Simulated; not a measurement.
# DyAg2, r2SCAN: a self-consistent calculation at fixed positions

Program: an electronic-structure code (development build), plane waves with its own PAW datasets. The system is an isolated atom, molecule or cluster in a periodic box.

## Input

Lengths are in Å, energies in eV and positions fractional. Keys for the starting density, mixing and convergence are left out.

```yaml
crystal:
  lattice:
    - [13.763869, 0.0, 0.0]
    - [0.0, 11.027011, 0.0]
    - [0.0, 0.0, 10.445979]
  atoms:
    - { symbol: Dy, position: [0.503348822, 0.499687085, 0.492028552] }
    - { symbol: Ag, position: [0.319506676, 0.39880691, 0.42098957] }
    - { symbol: Ag, position: [0.680493324, 0.60119309, 0.57901043] }
kpoints:
  mp_grid: { grid: [1, 1, 1], shift: [0.0, 0.0, 0.0] }
magnetization:
  spin_polarized: false
scf:
  occupations: { method: methfessel_paxton, width: 0.011 }
hamiltonian:
  pseudopotentials: { kind: paw }
  xc: r2scan
basis:
  ecutwfc: 500
```

## Result

- Free energy: -25815.9278 eV per cell, -8605.3093 eV per atom (its zero depends on the PAW datasets)
- Energy extrapolated to zero smearing: -25815.9257 eV per cell
- Valence electrons: 58
- k-points at the start of the run: 1
- Spin: not polarised

Electrons near each atom are the smooth valence density's integral over a sphere (radii in Å: Dy 1.40, Ag 1.40). The spheres may overlap, only waves up to 11 Å⁻¹ are summed, and the values aren't ionic charges.

| Atom | Electrons |
|---|---|
| Dy 1 | 17.83 |
| Ag 2 | 17.97 |
| Ag 3 | 17.98 |

Long-wave Fourier components of the smooth valence density, as its integral over the cell times exp(-iG·r), in electrons:

| h k l | d, Å | Re | Im |
|---|---|---|---|
| 1 0 0 | 13.764 | -34.9 | 0.39 |
| 0 1 0 | 11.027 | -48.6 | -0.04 |
| 0 0 1 | 10.446 | -51.2 | -0.92 |
| 1 1 0 | 8.606 | 11.1 | -0.34 |
| 1 -1 0 | 8.606 | 50.2 | -0.42 |
| 1 0 1 | 8.321 | 16.1 | 0.51 |
| 1 0 -1 | 8.321 | 47.2 | -1.28 |
| 0 1 1 | 7.583 | 33.2 | 0.92 |
| 0 1 -1 | 7.583 | 53.3 | -0.86 |
| 2 0 0 | 6.882 | -5.04 | -0.72 |
| 1 1 1 | 6.642 | 4.95 | -0.52 |
| 1 1 -1 | 6.642 | -27.8 | 1.20 |
| 1 -1 1 | 6.642 | -36.7 | -0.47 |
| 1 -1 -1 | 6.642 | -52.4 | 1.28 |

This state isn't known to be the ground state.
